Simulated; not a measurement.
# TiS2Li, PBE: a self-consistent calculation at fixed positions

Program: an electronic-structure code (development build), plane waves with its own PAW datasets. The cell is strained, with displaced atoms. It was generated, and needn't be a real material.

## Input

Lengths are in Å, energies in eV and positions fractional. Keys for the starting density, mixing and convergence are left out.

```yaml
crystal:
  lattice:
    - [3.42334, 0.015149, -0.010057]
    - [-1.69855, 3.013889, 0.030351]
    - [-0.016818, 0.048896, 5.73403]
  atoms:
    - { symbol: Ti, position: [0.932431, 0.969419, 0.979503], spin: 1, spin_axis: [1.0, 0.0, 0.0] }
    - { symbol: S, position: [0.362168, 0.693462, 0.302554] }
    - { symbol: S, position: [0.698381, 0.338635, 0.73044] }
    - { symbol: Li, position: [0.00272, 0.988693, 0.490161] }
kpoints:
  mp_grid: { grid: [6, 6, 3], shift: [0.5, 0.5, 0.0] }
magnetization:
  noncollinear: true
  spin_orbit: false
  spin_spiral: { q: [-0.043, 0.202, 0.196] }
scf:
  occupations: { method: fermi_dirac }
hamiltonian:
  pseudopotentials: { kind: paw }
  xc: pbe
basis:
  ecutwfc: 420
```

## Result

- Free energy: -4513.0392 eV per cell, -1128.2598 eV per atom (its zero depends on the PAW datasets)
- Energy extrapolated to zero smearing: -4512.9971 eV per cell
- Valence electrons: 27
- k-points at the start of the run: 54
- Spin: spinor wavefunctions, with every site's spin moment under 0.01 μB

Electrons near each atom are the smooth valence density's integral over a sphere (radii in Å: Ti 1.40, S 1.32, Li 1.40). The spheres may overlap, only waves up to 11 Å⁻¹ are summed, and the values aren't ionic charges.

| Atom | Electrons |
|---|---|
| Ti 1 | 10.91 |
| S 2 | 5.40 |
| S 3 | 5.52 |
| Li 4 | 3.61 |

Long-wave Fourier components of the smooth valence density, as its integral over the cell times exp(-iG·r), in electrons:

| h k l | d, Å | Re | Im |
|---|---|---|---|
| 0 0 1 | 5.733 | 5.38 | 1.33 |
| 0 1 0 | 3.021 | 6.73 | 1.79 |
| 1 0 0 | 2.990 | 5.93 | 3.48 |
| 1 -1 0 | 2.967 | 5.94 | 1.78 |
| 0 0 2 | 2.867 | 4.17 | 3.01 |
| 0 1 1 | 2.692 | 8.61 | 1.01 |
| 1 0 1 | 2.654 | 0.84 | 4.33 |
| 0 1 -1 | 2.654 | 1.50 | 0.39 |
| 1 -1 -1 | 2.650 | 1.93 | 0.92 |
| 1 0 -1 | 2.647 | 8.43 | 1.70 |
| 1 -1 1 | 2.621 | 7.93 | 1.62 |
| 0 1 2 | 2.097 | 6.14 | 2.54 |
| 1 -1 -2 | 2.076 | 8.15 | -0.22 |
| 1 0 2 | 2.072 | 6.79 | 2.74 |

This state isn't known to be the ground state.
